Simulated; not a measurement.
# Ba3O8P2, r2SCAN: a self-consistent calculation at fixed positions

Program: an electronic-structure code (development build), plane waves with its own PAW datasets. The cell matches entry 8103717 of the Crystallography Open Database, at 1.034 times its volume per atom.

## Input

Lengths are in Å, energies in eV and positions fractional. Keys for the starting density, mixing and convergence are left out.

```yaml
crystal:
  lattice:
    - [7.78247346, 0.0, 0.0]
    - [5.73049327, 5.26576959, 0.0]
    - [5.73049327, 2.23307235, 4.76882791]
  atoms:
    - { symbol: Ba, position: [0.208, 0.208, 0.208] }
    - { symbol: Ba, position: [0.792, 0.792, 0.792] }
    - { symbol: O, position: [0.337, 0.337, 0.337] }
    - { symbol: O, position: [0.663, 0.663, 0.663] }
    - { symbol: Ba, position: [0.0, 0.0, 0.0] }
    - { symbol: O, position: [0.285, 0.285, 0.742] }
    - { symbol: O, position: [0.742, 0.285, 0.285] }
    - { symbol: O, position: [0.285, 0.742, 0.285] }
    - { symbol: O, position: [0.715, 0.715, 0.258] }
    - { symbol: O, position: [0.715, 0.258, 0.715] }
    - { symbol: O, position: [0.258, 0.715, 0.715] }
    - { symbol: P, position: [0.412, 0.412, 0.412] }
    - { symbol: P, position: [0.588, 0.588, 0.588] }
kpoints:
  mp_grid: { grid: [4, 4, 4], shift: [0.5, 0.5, 0.5] }
magnetization:
  spin_polarized: false
scf:
  occupations: { method: fermi_dirac, width: 0.0452 }
  lower_state_search: "off"
hamiltonian:
  pseudopotentials: { kind: paw }
  xc: r2scan
basis:
  ecutwfc: 500
```

## Result

- Free energy: -23980.1474 eV per cell, -1844.6267 eV per atom (its zero depends on the PAW datasets)
- Energy extrapolated to zero smearing: -23980.1474 eV per cell
- Valence electrons: 88
- k-points at the start of the run: 10
- Spin: not polarised

Electrons near each atom are the smooth valence density's integral over a sphere (radii in Å: Ba 1.40, O 0.95, P 1.39). The spheres may overlap, only waves up to 11 Å⁻¹ are summed, and the values aren't ionic charges.

| Atom | Electrons |
|---|---|
| Ba 1 | 7.36 |
| Ba 2 | 7.36 |
| O 3 | 5.83 |
| O 4 | 5.83 |
| Ba 5 | 7.32 |
| O 6 | 5.87 |
| O 7 | 5.87 |
| O 8 | 5.87 |
| O 9 | 5.87 |
| O 10 | 5.87 |
| O 11 | 5.87 |
| P 12 | 8.89 |
| P 13 | 8.89 |

Long-wave Fourier components of the smooth valence density, as its integral over the cell times exp(-iG·r), in electrons:

| h k l | d, Å | Re | Im |
|---|---|---|---|
| 1 1 1 | 7.065 | -4.26 | 0.00 |
| 0 1 0 | 4.769 | -6.76 | 0.00 |
| 1 0 0 | 4.769 | -6.76 | 0.00 |
| 0 0 1 | 4.769 | -6.76 | 0.00 |
| 0 1 1 | 4.443 | 4.83 | 0.00 |
| 1 0 1 | 4.443 | 4.83 | 0.00 |
| 1 1 0 | 4.443 | 4.83 | 0.00 |
| 1 2 1 | 3.595 | -6.24 | 0.00 |
| 2 1 1 | 3.595 | -6.24 | 0.00 |
| 1 1 2 | 3.595 | -6.24 | 0.00 |
| 2 2 2 | 3.533 | -10.7 | 0.00 |
| 1 2 2 | 3.204 | 7.58 | 0.00 |
| 2 1 2 | 3.204 | 7.58 | 0.00 |
| 2 2 1 | 3.204 | 7.58 | 0.00 |

This state isn't known to be the ground state.
